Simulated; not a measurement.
# Se2K2Cu2, a composed functional: a self-consistent calculation at fixed positions

Program: an electronic-structure code (development build), plane waves with its own PAW datasets. The cell is strained, with displaced atoms. It was generated, and needn't be a real material.

## Input

Lengths are in Å, energies in eV and positions fractional. Keys for the starting density, mixing and convergence are left out.

```yaml
crystal:
  lattice:
    - [4.143628, -0.021839, 0.00064]
    - [-2.090727, 3.506049, 0.001588]
    - [0.00146, 0.005027, 9.340598]
  atoms:
    - { symbol: Se, position: [0.279782, 0.604552, 0.253166] }
    - { symbol: Se, position: [0.606124, 0.287824, 0.760049] }
    - { symbol: K, position: [0.959497, 0.99269, 0.991846] }
    - { symbol: K, position: [0.956981, 0.930249, 0.504375] }
    - { symbol: Cu, position: [0.274892, 0.623737, 0.74451], spin: 1.0 }
    - { symbol: Cu, position: [0.690706, 0.342973, 0.236156], spin: 1.0 }
kpoints:
  mp_grid: { grid: [3, 3, 1], shift: [0, 0, 0] }
magnetization:
  spin_polarized: true
scf:
  occupations: { method: fermi_dirac }
hamiltonian:
  pseudopotentials: { kind: paw }
  xc: { exchange: pbe, correlation: pbe, exx: { coeff: 0.131 } }
basis:
  ecutwfc: 420
```

## Result

The hybrid ran on the mesh above. Its free energy and density were then corrected to a 5×5×2 mesh, by adding the change that a PBE run showed between the two meshes.

- Free energy: -27269.6665 eV per cell, -4544.9444 eV per atom (its zero depends on the PAW datasets)
- Valence electrons: 88
- k-points at the start of the run: 5
- Spin: collinear, with every site's spin moment under 0.01 μB

Electrons near each atom are the smooth valence density's integral over a sphere (radii in Å: Se 1.40, K 1.40, Cu 1.40). The spheres may overlap, only waves up to 11 Å⁻¹ are summed, and the values aren't ionic charges.

| Atom | Electrons |
|---|---|
| Se 1 | 15.35 |
| Se 2 | 15.21 |
| K 3 | 7.89 |
| K 4 | 7.87 |
| Cu 5 | 18.67 |
| Cu 6 | 18.80 |

Long-wave Fourier components of the smooth valence density, as the integral over the cell of the density times exp(-iG·r), in electrons:

| h k l | d, Å | Re | Im |
|---|---|---|---|
| 0 0 1 | 9.341 | 1.63 | 0.65 |
| 0 0 2 | 4.670 | -47.0 | -1.52 |
| 1 -1 0 | 3.581 | -17.2 | -0.04 |
| 1 0 0 | 3.548 | -8.62 | -2.27 |
| 0 1 0 | 3.495 | -21.0 | -3.69 |
| 1 -1 -1 | 3.344 | 3.13 | -1.08 |
| 1 -1 1 | 3.344 | -4.54 | 0.44 |
| 1 0 1 | 3.317 | 9.52 | -1.07 |
| 1 0 -1 | 3.316 | -11.3 | 5.78 |
| 0 1 1 | 3.275 | -4.86 | 0.01 |
| 0 1 -1 | 3.272 | 5.19 | -8.76 |
| 0 0 3 | 3.114 | -3.75 | 0.97 |
| 1 -1 -2 | 2.842 | 35.4 | -1.26 |
| 1 -1 2 | 2.841 | 34.3 | 1.66 |

This state isn't known to be the ground state.
